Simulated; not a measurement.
# Sn, a composed functional: a self-consistent calculation at fixed positions

Program: an electronic-structure code (development build), plane waves with its own PAW datasets. The cell is a known structure type with other elements put in, at an estimated volume. It was generated, and needn't be a real material.

## Input

Lengths are in Å, energies in eV and positions fractional. Keys for the starting density, mixing and convergence are left out.

```yaml
crystal:
  lattice:
    - [0.0, 2.30322, 2.30322]
    - [2.30322, 0.0, 2.30322]
    - [2.30322, 2.30322, 0.0]
  atoms:
    - { symbol: Sn, position: [0.0, 0.0, 0.0] }
kpoints:
  mp_grid: { grid: [4, 4, 4], shift: [0, 0, 0] }
magnetization:
  spin_polarized: false
scf:
  occupations: { method: fermi_dirac, width: 0.019 }
hamiltonian:
  pseudopotentials: { kind: paw }
  xc:
    exchange: pbe
    correlation: pbe
    exx: { coeff: 0.439, omega: 0.301 }
basis:
  ecutwfc: 420
```

## Result

The hybrid ran on the mesh above. Its free energy and density were then corrected to a 7×7×7 mesh, by adding the change that a PBE run showed between the two meshes.

- Free energy: -6031.2118 eV per cell, -6031.2118 eV per atom (its zero depends on the PAW datasets)
- Valence electrons: 14
- k-points at the start of the run: 8
- Spin: not polarised

Electrons near each atom are the smooth valence density's integral over a sphere (radii in Å: Sn 1.40). The spheres may overlap, only waves up to 11 Å⁻¹ are summed, and the values aren't ionic charges.

| Atom | Electrons |
|---|---|
| Sn 1 | 12.17 |

Long-wave Fourier components of the smooth valence density, as its integral over the cell times exp(-iG·r), in electrons:

| h k l | d, Å | Re | Im |
|---|---|---|---|
| 0 0 1 | 2.659 | 7.25 | 0.00 |
| 0 1 0 | 2.659 | 7.25 | 0.00 |
| 1 0 0 | 2.659 | 7.25 | 0.00 |
| 1 1 1 | 2.659 | 7.25 | 0.00 |
| 0 1 1 | 2.303 | 6.22 | 0.00 |
| 1 0 1 | 2.303 | 6.22 | 0.00 |
| 1 1 0 | 2.303 | 6.22 | 0.00 |
| 0 1 -1 | 1.629 | 3.85 | 0.00 |
| 1 0 -1 | 1.629 | 3.85 | 0.00 |
| 1 1 2 | 1.629 | 3.85 | 0.00 |
| 1 2 1 | 1.629 | 3.85 | 0.00 |
| 1 -1 0 | 1.629 | 3.85 | 0.00 |
| 2 1 1 | 1.629 | 3.85 | 0.00 |
| 0 1 2 | 1.389 | 2.81 | 0.00 |

This state isn't known to be the ground state.
